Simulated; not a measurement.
# Ce3Tl, r2SCAN +U: a self-consistent calculation at fixed positions

Program: an electronic-structure code (development build), plane waves with its own PAW datasets. The cell matches entry 1524611 of the Crystallography Open Database, at 1.037 times its volume per atom.

## Input

Lengths are in Å, energies in eV and positions fractional. Keys for the starting density, mixing and convergence are left out.

```yaml
crystal:
  lattice:
    - [5.07241377, 0.0, 0.0]
    - [0.0, 5.07241377, 0.0]
    - [0.0, 0.0, 5.07241377]
  atoms:
    - { symbol: Ce, position: [0.0, 0.5, 0.5] }
    - { symbol: Ce, position: [0.5, 0.0, 0.5] }
    - { symbol: Ce, position: [0.5, 0.5, 0.0] }
    - { symbol: Tl, position: [0.0, 0.0, 0.0] }
kpoints:
  mp_grid: { grid: [4, 4, 4], shift: [0.0, 0.0, 0.0] }
magnetization:
  spin_polarized: true
scf:
  occupations: { method: gaussian, width: 0.0232 }
hamiltonian:
  pseudopotentials: { kind: paw }
  xc: r2scan
  hubbard:
    projectors: all-electron-ortho-atomic
    sites: [{ species: Ce, l: f, u_eff: 4.92 }]
basis:
  ecutwfc: 500
```

## Result

- Free energy: -31227.7748 eV per cell, -7806.9437 eV per atom (its zero depends on the PAW datasets)
- Energy extrapolated to zero smearing: -31227.7746 eV per cell
- Valence electrons: 49
- k-points at the start of the run: 10
- Spin: collinear
- Total spin moment of the cell: about 4.9 μB

Electrons near each atom are the smooth valence density's integral over a sphere (radii in Å: Ce 1.40, Tl 1.40). The spheres may overlap, only waves up to 11 Å⁻¹ are summed, and the values aren't ionic charges. The spin moments are the program's own, from other spheres that don't overlap.

| Atom | Electrons | Spin moment, μB |
|---|---|---|
| Ce 1 | 9.35 | 1.42 |
| Ce 2 | 9.35 | 1.42 |
| Ce 3 | 9.35 | 1.42 |
| Tl 4 | 11.39 | -0.07 |

Long-wave Fourier components of the smooth valence density, as its integral over the cell times exp(-iG·r), in electrons:

| h k l | d, Å | Re | Im |
|---|---|---|---|
| 0 0 1 | 5.072 | 2.03 | 0.00 |
| 0 1 0 | 5.072 | 2.03 | 0.00 |
| 1 0 0 | 5.072 | 2.03 | 0.00 |
| 0 1 1 | 3.587 | 2.45 | 0.00 |
| 0 1 -1 | 3.587 | 2.45 | 0.00 |
| 1 0 1 | 3.587 | 2.45 | 0.00 |
| 1 0 -1 | 3.587 | 2.45 | 0.00 |
| 1 1 0 | 3.587 | 2.45 | 0.00 |
| 1 -1 0 | 3.587 | 2.45 | 0.00 |
| 1 1 1 | 2.929 | 19.7 | 0.00 |
| 1 1 -1 | 2.929 | 19.7 | 0.00 |
| 1 -1 1 | 2.929 | 19.7 | 0.00 |
| 1 -1 -1 | 2.929 | 19.7 | 0.00 |
| 0 0 2 | 2.536 | 15.4 | 0.00 |

This state isn't known to be the ground state. An open f shell has many self-consistent states, and a run often ends in a higher one.
